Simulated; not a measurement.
# In2Nb2O8, r2SCAN: a self-consistent calculation at fixed positions

Program: an electronic-structure code (development build), plane waves with its own PAW datasets. The cell is disordered. It was generated, and needn't be a real material.

## Input

Lengths are in Å, energies in eV and positions fractional. Keys for the starting density, mixing and convergence are left out.

```yaml
crystal:
  lattice:
    - [5.545277, 0.495438, 0.098639]
    - [0.045278, 5.212046, -0.072399]
    - [0.416313, 0.159683, 5.312588]
  atoms:
    - { symbol: In, position: [0.465424, 0.504698, 0.121849] }
    - { symbol: In, position: [0.827464, 0.709972, 0.364665] }
    - { symbol: Nb, position: [0.829095, 0.202592, 0.633525] }
    - { symbol: Nb, position: [0.044238, 0.680208, 0.845151] }
    - { symbol: O, position: [0.202032, 0.404912, 0.47318] }
    - { symbol: O, position: [0.446072, 0.778706, 0.589732] }
    - { symbol: O, position: [0.494673, 0.073271, 0.249626] }
    - { symbol: O, position: [0.816093, 0.117661, 0.130813] }
    - { symbol: O, position: [0.599412, 0.858138, 0.863293] }
    - { symbol: O, position: [0.115292, 0.184802, 0.225471] }
    - { symbol: O, position: [0.429194, 0.443174, 0.691661] }
    - { symbol: O, position: [0.180622, 0.912622, 0.438377] }
kpoints:
  mp_grid: { grid: [3, 4, 4], shift: [0.5, 0.5, 0.0] }
magnetization:
  spin_polarized: false
scf:
  occupations: { method: gaussian, width: 0.0814 }
  lower_state_search: "off"
hamiltonian:
  pseudopotentials: { kind: paw }
  xc: r2scan
basis:
  ecutwfc: 500
```

## Result

- Free energy: -24872.2310 eV per cell, -2072.6859 eV per atom (its zero depends on the PAW datasets)
- Energy extrapolated to zero smearing: -24872.2124 eV per cell
- Valence electrons: 100
- k-points at the start of the run: 24
- Spin: not polarised

Electrons near each atom are the smooth valence density's integral over a sphere (radii in Å: In 1.40, Nb 1.40, O 0.95). The spheres may overlap, only waves up to 11 Å⁻¹ are summed, and the values aren't ionic charges.

| Atom | Electrons |
|---|---|
| In 1 | 11.33 |
| In 2 | 11.53 |
| Nb 3 | 10.85 |
| Nb 4 | 10.97 |
| O 5 | 5.45 |
| O 6 | 5.39 |
| O 7 | 5.39 |
| O 8 | 5.42 |
| O 9 | 5.43 |
| O 10 | 5.36 |
| O 11 | 5.48 |
| O 12 | 5.43 |

Long-wave Fourier components of the smooth valence density, as its integral over the cell times exp(-iG·r), in electrons:

| h k l | d, Å | Re | Im |
|---|---|---|---|
| 1 0 0 | 5.516 | -0.39 | 3.46 |
| 0 0 1 | 5.305 | -9.14 | -4.99 |
| 0 1 0 | 5.188 | -3.90 | 6.38 |
| 1 0 1 | 4.024 | -6.97 | 4.43 |
| 1 1 0 | 3.975 | 4.89 | 7.65 |
| 0 1 1 | 3.723 | -8.62 | -4.18 |
| 0 1 -1 | 3.696 | 3.39 | 4.94 |
| 1 0 -1 | 3.651 | -4.87 | 1.16 |
| 1 -1 0 | 3.610 | 5.49 | 9.22 |
| 1 1 1 | 3.303 | -0.25 | 13.2 |
| 1 1 -1 | 3.072 | 6.74 | 0.37 |
| 1 -1 1 | 3.069 | -4.61 | -11.5 |
| 1 -1 -1 | 2.907 | 6.62 | 13.5 |
| 2 0 0 | 2.758 | 7.16 | 6.51 |

This state isn't known to be the ground state.
